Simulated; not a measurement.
# DyWO3, r2SCAN: a self-consistent calculation at fixed positions

Program: an electronic-structure code (development build), plane waves with its own PAW datasets. The cell is a known structure type with other elements put in, at an estimated volume. It was generated, and needn't be a real material.

## Input

Lengths are in Å, energies in eV and positions fractional. Keys for the starting density, mixing and convergence are left out.

```yaml
crystal:
  lattice:
    - [3.95247772, 0.0, 0.0]
    - [0.0, 3.95247772, 0.0]
    - [0.0, 0.0, 3.95247772]
  atoms:
    - { symbol: Dy, position: [0.0, 0.0, 0.0], spin: 5.0 }
    - { symbol: W, position: [0.5, 0.5, 0.5], spin: 1.0 }
    - { symbol: O, position: [0.5, 0.5, 0.0] }
    - { symbol: O, position: [0.0, 0.5, 0.5] }
    - { symbol: O, position: [0.5, 0.0, 0.5] }
kpoints:
  mp_grid: { grid: [5, 5, 5], shift: [0.5, 0.5, 0.5] }
magnetization:
  spin_polarized: true
scf:
  occupations: { method: fermi_dirac }
hamiltonian:
  pseudopotentials: { kind: paw }
  xc: r2scan
basis:
  ecutwfc: 500
```

## Result

- Free energy: -22725.5129 eV per cell, -4545.1026 eV per atom (its zero depends on the PAW datasets)
- Energy extrapolated to zero smearing: -22725.4605 eV per cell
- Valence electrons: 52
- k-points at the start of the run: 63 (the crystal's symmetry wasn't imposed)
- Spin: collinear
- Total spin moment of the cell: about 5.1 μB

Electrons near each atom are the smooth valence density's integral over a sphere (radii in Å: Dy 1.40, W 1.40, O 0.95). The spheres may overlap, only waves up to 11 Å⁻¹ are summed, and the values aren't ionic charges. The spin moments are the program's own, from other spheres that don't overlap.

| Atom | Electrons | Spin moment, μB |
|---|---|---|
| Dy 1 | 17.77 | 4.25 |
| W 2 | 13.35 | 0.35 |
| O 3 | 5.83 | 0.03 |
| O 4 | 5.83 | 0.03 |
| O 5 | 5.83 | 0.03 |

Long-wave Fourier components of the smooth valence density, as its integral over the cell times exp(-iG·r), in electrons:

| h k l | d, Å | Re | Im |
|---|---|---|---|
| 0 0 1 | 3.953 | 0.42 | 0.00 |
| 0 1 0 | 3.953 | 0.42 | 0.00 |
| 1 0 0 | 3.953 | 0.42 | 0.00 |
| 0 1 1 | 2.795 | 14.5 | 0.00 |
| 0 1 -1 | 2.795 | 14.5 | 0.00 |
| 1 0 1 | 2.795 | 14.5 | 0.00 |
| 1 0 -1 | 2.795 | 14.5 | 0.00 |
| 1 1 0 | 2.795 | 14.5 | 0.00 |
| 1 -1 0 | 2.795 | 14.5 | 0.00 |
| 1 1 1 | 2.282 | 15.9 | 0.00 |
| 1 1 -1 | 2.282 | 15.9 | 0.00 |
| 1 -1 1 | 2.282 | 15.9 | 0.00 |
| 1 -1 -1 | 2.282 | 15.9 | 0.00 |
| 0 0 2 | 1.976 | 21.4 | 0.00 |

This state isn't known to be the ground state. An open f shell has many self-consistent states, and a run often ends in a higher one.
